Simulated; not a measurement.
# SnSe4Cu2Hg, PBE: a self-consistent calculation at fixed positions

Program: an electronic-structure code (development build), plane waves with its own PAW datasets. The cell matches entry 1531986 of the Crystallography Open Database, at 0.986 times its volume per atom.

## Input

Lengths are in Å, energies in eV and positions fractional. Keys for the starting density, mixing and convergence are left out.

```yaml
crystal:
  lattice:
    - [0.0, 5.800783, 0.0]
    - [5.800783, 0.0, 0.0]
    - [2.900391, 2.900391, -5.681509]
  atoms:
    - { symbol: Sn, position: [0.5, 0.5, 0.0] }
    - { symbol: Se, position: [0.3973, 0.3973, 0.7236] }
    - { symbol: Se, position: [0.6027, 0.1209, 0.2764] }
    - { symbol: Se, position: [0.8791, 0.8791, 0.7236] }
    - { symbol: Se, position: [0.1209, 0.6027, 0.2764] }
    - { symbol: Cu, position: [0.75, 0.25, 0.5] }
    - { symbol: Cu, position: [0.25, 0.75, 0.5] }
    - { symbol: Hg, position: [0.0, 0.0, 0.0] }
kpoints:
  mp_grid: { grid: [4, 4, 3], shift: [0.0, 0.0, 0.5] }
magnetization:
  spin_polarized: false
scf:
  occupations: { method: fermi_dirac }
  lower_state_search: "off"
hamiltonian:
  pseudopotentials: { kind: paw }
  xc: pbe
basis:
  ecutwfc: 420
```

## Result

- Free energy: -54966.2792 eV per cell, -6870.7849 eV per atom (its zero depends on the PAW datasets)
- Energy extrapolated to zero smearing: -54966.2729 eV per cell
- Valence electrons: 136
- k-points at the start of the run: 17
- Spin: not polarised

Electrons near each atom are the smooth valence density's integral over a sphere (radii in Å: Sn 1.40, Se 1.40, Cu 1.40, Hg 1.40). The spheres may overlap, only waves up to 11 Å⁻¹ are summed, and the values aren't ionic charges.

| Atom | Electrons |
|---|---|
| Sn 1 | 12.34 |
| Se 2 | 15.14 |
| Se 3 | 15.14 |
| Se 4 | 15.13 |
| Se 5 | 15.14 |
| Cu 6 | 18.62 |
| Cu 7 | 18.62 |
| Hg 8 | 18.59 |

Long-wave Fourier components of the smooth valence density, as its integral over the cell times exp(-iG·r), in electrons:

| h k l | d, Å | Re | Im |
|---|---|---|---|
| 0 0 1 | 5.681 | -15.4 | 0.00 |
| 0 1 1 | 5.167 | 3.54 | 0.00 |
| 1 0 1 | 5.167 | 3.54 | 0.00 |
| 0 1 0 | 5.167 | 3.54 | 0.00 |
| 1 0 0 | 5.167 | 3.54 | 0.00 |
| 1 -1 0 | 4.102 | -7.21 | 0.00 |
| 1 1 1 | 4.102 | -7.21 | 0.00 |
| 1 -1 1 | 3.326 | 52.7 | 45.5 |
| 1 -1 -1 | 3.326 | 52.7 | -45.5 |
| 1 1 2 | 3.326 | 52.7 | -45.5 |
| 1 1 0 | 3.326 | 52.7 | 45.5 |
| 0 1 2 | 3.171 | 6.85 | 0.00 |
| 0 1 -1 | 3.171 | 6.85 | 0.00 |
| 1 0 2 | 3.171 | 6.85 | 0.00 |

This state isn't known to be the ground state.
